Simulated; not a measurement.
# O2C2H6, r2SCAN: a self-consistent calculation at fixed positions

Program: an electronic-structure code (development build), plane waves with its own PAW datasets. The system is an isolated atom, molecule or cluster in a periodic box.

## Input

Lengths are in Å, energies in eV and positions fractional. Keys for the starting density, mixing and convergence are left out.

```yaml
crystal:
  lattice:
    - [13.924748, 0.0, 0.0]
    - [0.0, 13.74683, 0.0]
    - [0.0, 0.0, 14.430642]
  atoms:
    - { symbol: O, position: [0.588841537, 0.47614457, 0.57338213] }
    - { symbol: C, position: [0.521578325, 0.52999386, 0.512640948] }
    - { symbol: O, position: [0.431359458, 0.550374221, 0.557506554] }
    - { symbol: C, position: [0.50693368, 0.478286722, 0.42075469] }
    - { symbol: H, position: [0.603858477, 0.52428969, 0.617745974] }
    - { symbol: H, position: [0.554064297, 0.597491171, 0.492394229] }
    - { symbol: H, position: [0.396141523, 0.598731408, 0.517051569] }
    - { symbol: H, position: [0.489174589, 0.401268592, 0.439957158] }
    - { symbol: H, position: [0.567989862, 0.481501569, 0.382254026] }
    - { symbol: H, position: [0.439336629, 0.508444158, 0.389560711] }
kpoints:
  mp_grid: { grid: [1, 1, 1], shift: [0.0, 0.0, 0.0] }
magnetization:
  spin_polarized: false
scf:
  occupations: { method: fermi_dirac }
  lower_state_search: "off"
hamiltonian:
  pseudopotentials: { kind: paw }
  xc: r2scan
basis:
  ecutwfc: 500
```

## Result

- Free energy: -1735.3501 eV per cell, -173.5350 eV per atom (its zero depends on the PAW datasets)
- Energy extrapolated to zero smearing: -1735.3501 eV per cell
- Valence electrons: 26
- k-points at the start of the run: 1
- Spin: not polarised

Electrons near each atom are the smooth valence density's integral over a sphere (radii in Å: O 0.95, C 1.06, H 0.66). The spheres may overlap, only waves up to 11 Å⁻¹ are summed, and the values aren't ionic charges.

| Atom | Electrons |
|---|---|
| O 1 | 5.94 |
| C 2 | 4.79 |
| O 3 | 5.93 |
| C 4 | 4.69 |
| H 5 | 1.12 |
| H 6 | 0.94 |
| H 7 | 0.95 |
| H 8 | 0.84 |
| H 9 | 0.97 |
| H 10 | 0.84 |

Long-wave Fourier components of the smooth valence density, as its integral over the cell times exp(-iG·r), in electrons:

| h k l | d, Å | Re | Im |
|---|---|---|---|
| 0 0 1 | 14.431 | -23.2 | 2.36 |
| 1 0 0 | 13.925 | -23.4 | 1.65 |
| 0 1 0 | 13.747 | -24.5 | 1.61 |
| 1 0 1 | 10.020 | 20.2 | -3.01 |
| 1 0 -1 | 10.020 | 21.6 | 0.38 |
| 0 1 1 | 9.953 | 20.9 | -3.90 |
| 0 1 -1 | 9.953 | 22.7 | 0.61 |
| 1 1 0 | 9.783 | 23.3 | -3.14 |
| 1 -1 0 | 9.783 | 20.7 | -0.29 |
| 1 1 1 | 8.098 | -19.2 | 4.93 |
| 1 1 -1 | 8.098 | -22.3 | 0.77 |
| 1 -1 1 | 8.098 | -18.7 | 1.08 |
| 1 -1 -1 | 8.098 | -18.4 | -1.24 |
| 0 0 2 | 7.215 | 16.0 | -4.56 |

This state isn't known to be the ground state.
